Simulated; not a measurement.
# In3H, PBEsol with spin-orbit coupling: a self-consistent calculation at fixed positions

Program: an electronic-structure code (development build), plane waves with its own PAW datasets. The cell is a known structure type with other elements put in, then strained and with its atoms displaced. It was generated, and needn't be a real material.

## Input

Lengths are in Å, energies in eV and positions fractional. Keys for the starting density, mixing and convergence are left out.

```yaml
crystal:
  lattice:
    - [4.295402, -0.023596, 0.032028]
    - [-0.023596, 4.281824, -0.013707]
    - [0.032028, -0.013707, 4.271038]
  atoms:
    - { symbol: In, position: [0.987699, 0.527416, 0.495244] }
    - { symbol: In, position: [0.459946, 0.987158, 0.528122] }
    - { symbol: In, position: [0.529454, 0.514113, 0.005856] }
    - { symbol: H, position: [0.015522, 0.011461, 0.990103] }
kpoints:
  mp_grid: { grid: [4, 4, 4], shift: [0.0, 0.0, 0.0] }
magnetization:
  noncollinear: true
  spin_orbit: true
scf:
  occupations: { method: gaussian, width: 0.0227 }
hamiltonian:
  pseudopotentials: { kind: paw_fr }
  xc: pbesol
basis:
  ecutwfc: 420
```

## Result

- Free energy: -16595.5324 eV per cell, -4148.8831 eV per atom (its zero depends on the PAW datasets)
- Energy extrapolated to zero smearing: -16595.5320 eV per cell
- Valence electrons: 40
- k-points at the start of the run: 36
- Spin: spinor wavefunctions, with every site's spin moment under 0.01 μB

Electrons near each atom are the smooth valence density's integral over a sphere (radii in Å: In 1.40, H 0.66). The spheres may overlap, only waves up to 11 Å⁻¹ are summed, and the values aren't ionic charges.

| Atom | Electrons |
|---|---|
| In 1 | 11.51 |
| In 2 | 11.51 |
| In 3 | 11.50 |
| H 4 | 0.50 |

Long-wave Fourier components of the smooth valence density, as its integral over the cell times exp(-iG·r), in electrons:

| h k l | d, Å | Re | Im |
|---|---|---|---|
| 1 0 0 | 4.295 | -8.37 | 0.04 |
| 0 1 0 | 4.282 | -8.64 | 3.23 |
| 0 0 1 | 4.271 | -8.63 | 1.11 |
| 1 0 1 | 3.051 | -6.71 | 1.41 |
| 1 -1 0 | 3.049 | -6.60 | -3.93 |
| 0 1 -1 | 3.033 | -6.77 | -3.16 |
| 1 1 0 | 3.016 | -6.67 | -3.92 |
| 0 1 1 | 3.014 | -6.81 | 0.58 |
| 1 0 -1 | 3.006 | -7.41 | 3.79 |
| 1 -1 1 | 2.499 | 19.1 | 0.88 |
| 1 1 1 | 2.470 | 18.7 | -1.40 |
| 1 -1 -1 | 2.464 | 18.5 | 3.03 |
| 1 1 -1 | 2.457 | 18.0 | 0.65 |
| 2 0 0 | 2.147 | 14.9 | 1.34 |

This state isn't known to be the ground state.
